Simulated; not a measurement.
# Zn2N2CaP2, PBE: a self-consistent calculation at fixed positions

Program: an electronic-structure code (development build), plane waves with its own PAW datasets. The cell is disordered. It was generated, and needn't be a real material.

## Input

Lengths are in Å, energies in eV and positions fractional. Keys for the starting density, mixing and convergence are left out.

```yaml
crystal:
  lattice:
    - [5.307106, -0.75361, -1.222252]
    - [-1.791319, 5.967596, 0.285026]
    - [-0.414913, 0.353319, 6.086977]
  atoms:
    - { symbol: Zn, position: [0.005791, 0.246899, 0.74155] }
    - { symbol: Zn, position: [0.182443, 0.923993, 0.5376] }
    - { symbol: "N", position: [0.178273, 0.527308, 0.40161] }
    - { symbol: "N", position: [0.565853, 0.334898, 0.734014] }
    - { symbol: Ca, position: [0.55349, 0.386644, 0.221153] }
    - { symbol: P, position: [0.165127, 0.699694, 0.990448] }
    - { symbol: P, position: [0.62024, 0.892665, 0.385778] }
kpoints:
  mp_grid: { grid: [4, 3, 3], shift: [0.5, 0.5, 0.5] }
magnetization:
  spin_polarized: false
scf:
  occupations: { method: fermi_dirac }
  lower_state_search: "off"
hamiltonian:
  pseudopotentials: { kind: paw }
  xc: pbe
basis:
  ecutwfc: 420
```

## Result

- Free energy: -10725.5461 eV per cell, -1532.2209 eV per atom (its zero depends on the PAW datasets)
- Energy extrapolated to zero smearing: -10725.4612 eV per cell
- Valence electrons: 54
- k-points at the start of the run: 18
- Spin: not polarised

Electrons near each atom are the smooth valence density's integral over a sphere (radii in Å: Zn 1.40, N 1.02, Ca 1.40, P 1.39). The spheres may overlap, only waves up to 11 Å⁻¹ are summed, and the values aren't ionic charges.

| Atom | Electrons |
|---|---|
| Zn 1 | 10.73 |
| Zn 2 | 10.76 |
| N 3 | 4.25 |
| N 4 | 4.23 |
| Ca 5 | 8.21 |
| P 6 | 3.85 |
| P 7 | 3.96 |

Long-wave Fourier components of the smooth valence density, as its integral over the cell times exp(-iG·r), in electrons:

| h k l | d, Å | Re | Im |
|---|---|---|---|
| 0 0 1 | 5.840 | -12.7 | 4.93 |
| 0 1 0 | 5.665 | -1.51 | -8.19 |
| 1 0 0 | 4.806 | 4.34 | -9.81 |
| 1 -1 0 | 4.725 | -1.91 | -4.66 |
| 1 0 -1 | 4.332 | -6.00 | -6.03 |
| 1 -1 -1 | 4.264 | 5.79 | 3.72 |
| 0 1 -1 | 4.073 | -17.4 | -9.43 |
| 0 1 1 | 4.059 | 0.82 | 2.57 |
| 1 0 1 | 3.298 | -1.89 | 19.8 |
| 1 -1 1 | 3.275 | -4.37 | 2.49 |
| 1 1 0 | 3.099 | 13.0 | -4.77 |
| 1 -2 0 | 3.034 | -5.63 | 1.53 |
| 1 1 -1 | 2.963 | -14.1 | 3.46 |
| 0 0 2 | 2.920 | -6.14 | -2.34 |

This state isn't known to be the ground state.
